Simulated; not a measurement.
# Si4Tb2, r2SCAN +U: a self-consistent calculation at fixed positions

Program: an electronic-structure code (development build), plane waves with its own PAW datasets. The cell is a known structure type with other elements put in, then strained and with its atoms displaced. It was generated, and needn't be a real material.

## Input

Lengths are in Å, energies in eV and positions fractional. Keys for the starting density, mixing and convergence are left out.

```yaml
crystal:
  lattice:
    - [-0.067028, 4.071523, -0.024508]
    - [4.073292, -0.067028, 0.134617]
    - [1.770344, 2.044629, -7.086213]
  atoms:
    - { symbol: Si, position: [0.430158, 0.42515, 0.168142], spin: 0.0 }
    - { symbol: Si, position: [0.168561, 0.662138, 0.666949], spin: 0.0 }
    - { symbol: Si, position: [0.342753, 0.819252, 0.332008], spin: 0.0 }
    - { symbol: Si, position: [0.572592, 0.572115, 0.83946], spin: 0.0 }
    - { symbol: Tb, position: [0.996189, 0.974826, 0.006148], spin: 6.0 }
    - { symbol: Tb, position: [0.748087, 0.221823, 0.499631], spin: -6.0 }
kpoints:
  mp_grid: { grid: [5, 5, 3], shift: [0.0, 0.0, 0.5] }
magnetization:
  spin_polarized: true
scf:
  occupations: { method: fermi_dirac }
hamiltonian:
  pseudopotentials: { kind: paw }
  xc: r2scan
  hubbard: { projectors: atomic, sites: [{ species: Tb, l: f, u_eff: 5.67 }] }
basis:
  ecutwfc: 500
```

## Result

- Free energy: -22472.9204 eV per cell, -3745.4867 eV per atom (its zero depends on the PAW datasets)
- Energy extrapolated to zero smearing: -22472.8861 eV per cell
- Valence electrons: 54
- k-points at the start of the run: 38
- Spin: collinear
- Total spin moment of the cell: about 0.0 μB

Electrons near each atom are the smooth valence density's integral over a sphere (radii in Å: Si 1.40, Tb 1.40). The spheres may overlap, only waves up to 11 Å⁻¹ are summed, and the values aren't ionic charges. The spin moments are the program's own, from other spheres that don't overlap.

| Atom | Electrons | Spin moment, μB |
|---|---|---|
| Si 1 | 3.67 | -0.01 |
| Si 2 | 3.56 | 0.02 |
| Si 3 | 3.65 | 0.02 |
| Si 4 | 3.59 | -0.01 |
| Tb 5 | 16.72 | 6.14 |
| Tb 6 | 16.70 | -6.13 |

Long-wave Fourier components of the smooth valence density, as its integral over the cell times exp(-iG·r), in electrons:

| h k l | d, Å | Re | Im |
|---|---|---|---|
| 0 0 1 | 7.129 | 0.10 | -0.79 |
| 0 1 0 | 3.978 | 12.4 | -7.97 |
| 1 0 1 | 3.924 | 10.8 | -10.4 |
| 1 0 0 | 3.903 | 9.91 | 10.7 |
| 0 1 1 | 3.844 | 8.08 | 11.8 |
| 0 0 2 | 3.565 | 22.6 | -0.88 |
| 0 1 -1 | 3.194 | 9.45 | 14.1 |
| 1 0 2 | 3.107 | 11.6 | 11.1 |
| 1 0 -1 | 3.076 | 11.5 | -11.0 |
| 0 1 2 | 2.994 | 13.5 | -10.3 |
| 1 -1 0 | 2.924 | 0.07 | 0.51 |
| 1 1 1 | 2.831 | 0.08 | -0.60 |
| 1 -1 1 | 2.758 | 22.8 | -3.69 |
| 1 1 0 | 2.666 | 21.9 | 3.83 |

This state isn't known to be the ground state. An open f shell has many self-consistent states, and a run often ends in a higher one.
